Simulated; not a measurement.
# Hg6Si2O7, PBE: a self-consistent calculation at fixed positions

Program: an electronic-structure code (development build), plane waves with its own PAW datasets. The cell is strained, with displaced atoms. It was generated, and needn't be a real material.

## Input

Lengths are in Å, energies in eV and positions fractional. Keys for the starting density, mixing and convergence are left out.

```yaml
crystal:
  lattice:
    - [6.140208, 3.788445, 0.254788]
    - [6.048892, -3.64864, 0.123779]
    - [2.120753, -0.06858, -5.765486]
  atoms:
    - { symbol: Hg, position: [0.113965, 0.126817, 0.977342] }
    - { symbol: Hg, position: [0.874596, 0.916643, 0.036695] }
    - { symbol: Hg, position: [0.379731, 0.865269, 0.396882] }
    - { symbol: Hg, position: [0.11051, 0.631949, 0.597306] }
    - { symbol: Hg, position: [0.644843, 0.124361, 0.551813] }
    - { symbol: Hg, position: [0.869337, 0.349503, 0.412784] }
    - { symbol: Si, position: [0.630673, 0.644552, 0.904895] }
    - { symbol: Si, position: [0.344671, 0.336045, 0.109577] }
    - { symbol: O, position: [0.302257, 0.254454, 0.901422] }
    - { symbol: O, position: [0.683918, 0.689556, 0.145059] }
    - { symbol: O, position: [0.479668, 0.150382, 0.303896] }
    - { symbol: O, position: [0.86349, 0.532501, 0.74927] }
    - { symbol: O, position: [0.509572, 0.866056, 0.741856] }
    - { symbol: O, position: [0.150356, 0.455229, 0.271132] }
    - { symbol: O, position: [0.472288, 0.483767, 0.004386] }
kpoints:
  mp_grid: { grid: [3, 3, 3], shift: [0.0, 0.5, 0.5] }
magnetization:
  spin_polarized: false
scf:
  occupations: { method: fermi_dirac }
  lower_state_search: "off"
hamiltonian:
  pseudopotentials: { kind: paw }
  xc: pbe
basis:
  ecutwfc: 420
```

## Result

- Free energy: -88122.5491 eV per cell, -5874.8366 eV per atom (its zero depends on the PAW datasets)
- Energy extrapolated to zero smearing: -88122.5469 eV per cell
- Valence electrons: 170
- k-points at the start of the run: 14
- Spin: not polarised

Electrons near each atom are the smooth valence density's integral over a sphere (radii in Å: Hg 1.40, Si 1.40, O 0.95). The spheres may overlap, only waves up to 11 Å⁻¹ are summed, and the values aren't ionic charges.

| Atom | Electrons |
|---|---|
| Hg 1 | 18.86 |
| Hg 2 | 18.46 |
| Hg 3 | 18.45 |
| Hg 4 | 18.49 |
| Hg 5 | 18.60 |
| Hg 6 | 18.49 |
| Si 7 | 6.04 |
| Si 8 | 7.67 |
| O 9 | 5.85 |
| O 10 | 5.65 |
| O 11 | 5.82 |
| O 12 | 5.75 |
| O 13 | 5.78 |
| O 14 | 5.82 |
| O 15 | 5.86 |

Long-wave Fourier components of the smooth valence density, as the integral over the cell of the density times exp(-iG·r), in electrons:

| h k l | d, Å | Re | Im |
|---|---|---|---|
| 1 0 0 | 6.350 | 10.3 | 2.23 |
| 0 1 0 | 6.160 | 14.6 | -6.20 |
| 0 0 1 | 5.826 | -10.3 | -6.70 |
| 1 1 0 | 5.783 | -11.1 | -0.85 |
| 1 1 1 | 4.964 | -14.0 | -6.65 |
| 0 1 1 | 4.719 | 8.14 | -5.04 |
| 1 0 1 | 4.643 | 14.5 | -0.30 |
| 1 0 -1 | 4.011 | 12.1 | -10.1 |
| 0 1 -1 | 3.871 | 16.7 | 1.87 |
| 1 -1 0 | 3.716 | -21.1 | 7.04 |
| 1 1 -1 | 3.577 | 12.9 | -0.85 |
| 2 1 0 | 3.470 | -3.82 | 8.04 |
| 2 1 1 | 3.413 | -9.73 | -3.63 |
| 1 2 1 | 3.381 | -6.00 | -0.88 |

This state isn't known to be the ground state.
